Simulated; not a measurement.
# As2EuMn2, r2SCAN: a self-consistent calculation at fixed positions

Program: an electronic-structure code (development build), plane waves with its own PAW datasets. The cell is strained, with displaced atoms. It was generated, and needn't be a real material.

## Input

Lengths are in Å, energies in eV and positions fractional. Keys for the starting density, mixing and convergence are left out.

```yaml
crystal:
  lattice:
    - [2.148807, 3.718832, -0.001828]
    - [-2.143819, 3.715952, -0.001176]
    - [-0.001098, -0.002923, 7.188353]
  atoms:
    - { symbol: As, position: [0.346198, 0.326537, 0.241051] }
    - { symbol: As, position: [0.686845, 0.666668, 0.75034] }
    - { symbol: Eu, position: [0.035103, 0.953121, 0.996391] }
    - { symbol: Mn, position: [0.401991, 0.297117, 0.646487] }
    - { symbol: Mn, position: [0.638692, 0.633071, 0.354138] }
kpoints:
  mp_grid: { grid: [5, 5, 3], shift: [0.0, 0.0, 0.5] }
magnetization:
  spin_polarized: false
scf:
  occupations: { method: fermi_dirac, width: 0.0906 }
  lower_state_search: standard
hamiltonian:
  pseudopotentials: { kind: paw }
  xc: r2scan
basis:
  ecutwfc: 500
```

## Result

- Free energy: -26308.5688 eV per cell, -5261.7138 eV per atom (its zero depends on the PAW datasets)
- Energy extrapolated to zero smearing: -26308.4217 eV per cell
- Valence electrons: 77
- k-points at the start of the run: 38
- Spin: not polarised

Electrons near each atom are the smooth valence density's integral over a sphere (radii in Å: As 1.40, Eu 1.40, Mn 1.40). The spheres may overlap, only waves up to 11 Å⁻¹ are summed, and the values aren't ionic charges.

| Atom | Electrons |
|---|---|
| As 1 | 14.17 |
| As 2 | 14.17 |
| Eu 3 | 14.67 |
| Mn 4 | 14.13 |
| Mn 5 | 14.13 |

Long-wave Fourier components of the smooth valence density, as its integral over the cell times exp(-iG·r), in electrons:

| h k l | d, Å | Re | Im |
|---|---|---|---|
| 0 0 1 | 7.188 | -1.11 | 0.40 |
| 1 0 0 | 3.720 | -16.9 | 0.83 |
| 1 1 0 | 3.717 | -6.14 | 1.38 |
| 0 1 0 | 3.715 | -11.4 | 0.57 |
| 0 0 2 | 3.594 | -17.5 | -0.68 |
| 1 0 -1 | 3.304 | 26.3 | -4.66 |
| 1 1 -1 | 3.303 | 12.0 | 4.44 |
| 1 0 1 | 3.303 | 12.5 | -3.37 |
| 1 1 1 | 3.301 | 13.9 | -1.24 |
| 0 1 -1 | 3.301 | 19.9 | 0.77 |
| 0 1 1 | 3.300 | 12.0 | 7.01 |
| 1 0 -2 | 2.586 | 33.3 | -5.65 |
| 1 1 -2 | 2.585 | 0.65 | -2.54 |
| 1 0 2 | 2.584 | 7.45 | -0.71 |

This state isn't known to be the ground state.
